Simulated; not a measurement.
# Ca4I2Br2, a composed functional: a self-consistent calculation at fixed positions

Program: an electronic-structure code (development build), plane waves with its own PAW datasets. The cell is a known structure type with other elements put in, at an estimated volume. It was generated, and needn't be a real material.

## Input

Lengths are in Å, energies in eV and positions fractional. Keys for the starting density, mixing and convergence are left out.

```yaml
crystal:
  lattice:
    - [4.57382, 0.0, 0.0]
    - [0.0, 7.795942, 0.0]
    - [0.0, -2.672387, 7.451763]
  atoms:
    - { symbol: Ca, position: [0.02037, 0.76842, 0.25537] }
    - { symbol: Ca, position: [0.52121, 0.76797, 0.75364] }
    - { symbol: Ca, position: [0.02121, 0.23203, 0.74636] }
    - { symbol: Ca, position: [0.52037, 0.23158, 0.24463] }
    - { symbol: I, position: [0.52013, 0.50073, 0.00034] }
    - { symbol: I, position: [0.02013, 0.49927, 0.49966] }
    - { symbol: Br, position: [0.02162, 0.99945, 0.99954] }
    - { symbol: Br, position: [0.52162, 0.00055, 0.50046] }
kpoints:
  mp_grid: { grid: [2, 2, 2], shift: [0, 0, 0] }
magnetization:
  spin_polarized: false
scf:
  occupations: { method: fermi_dirac }
hamiltonian:
  pseudopotentials: { kind: paw }
  xc:
    exchange: pbe
    correlation: pbe
    exx: { coeff: 0.123, omega: 0.324 }
basis:
  ecutwfc: 420
```

## Result

The hybrid ran on the mesh above. Its free energy and density were then corrected to a 4×3×3 mesh, by adding the change that a PBE run showed between the two meshes.

- Free energy: -27875.6950 eV per cell, -3484.4619 eV per atom (its zero depends on the PAW datasets)
- Valence electrons: 88
- k-points at the start of the run: 8
- Spin: not polarised

Electrons near each atom are the smooth valence density's integral over a sphere (radii in Å: Ca 1.40, I 1.40, Br 1.40). The spheres may overlap, only waves up to 11 Å⁻¹ are summed, and the values aren't ionic charges.

| Atom | Electrons |
|---|---|
| Ca 1 | 8.38 |
| Ca 2 | 8.38 |
| Ca 3 | 8.38 |
| Ca 4 | 8.38 |
| I 5 | 15.14 |
| I 6 | 15.14 |
| Br 7 | 6.09 |
| Br 8 | 6.09 |

Long-wave Fourier components of the smooth valence density, as its integral over the cell times exp(-iG·r), in electrons:

| h k l | d, Å | Re | Im |
|---|---|---|---|
| 0 0 1 | 7.452 | 0.00 | -0.03 |
| 0 1 0 | 7.338 | -14.6 | 0.00 |
| 0 1 -1 | 6.424 | 0.00 | -0.06 |
| 0 1 1 | 4.521 | 0.00 | 0.04 |
| 1 0 1 | 3.898 | -16.9 | 2.07 |
| 1 0 -1 | 3.898 | -16.9 | 2.07 |
| 0 1 -2 | 3.895 | -17.8 | 0.00 |
| 1 1 0 | 3.882 | -0.08 | -0.08 |
| 1 -1 0 | 3.882 | 0.08 | 0.08 |
| 0 2 -1 | 3.846 | 0.00 | -0.15 |
| 1 1 -1 | 3.726 | 5.60 | -0.68 |
| 1 -1 1 | 3.726 | 5.60 | -0.68 |
| 0 0 2 | 3.726 | 5.62 | 0.00 |
| 0 2 0 | 3.669 | 6.20 | 0.00 |

This state isn't known to be the ground state.
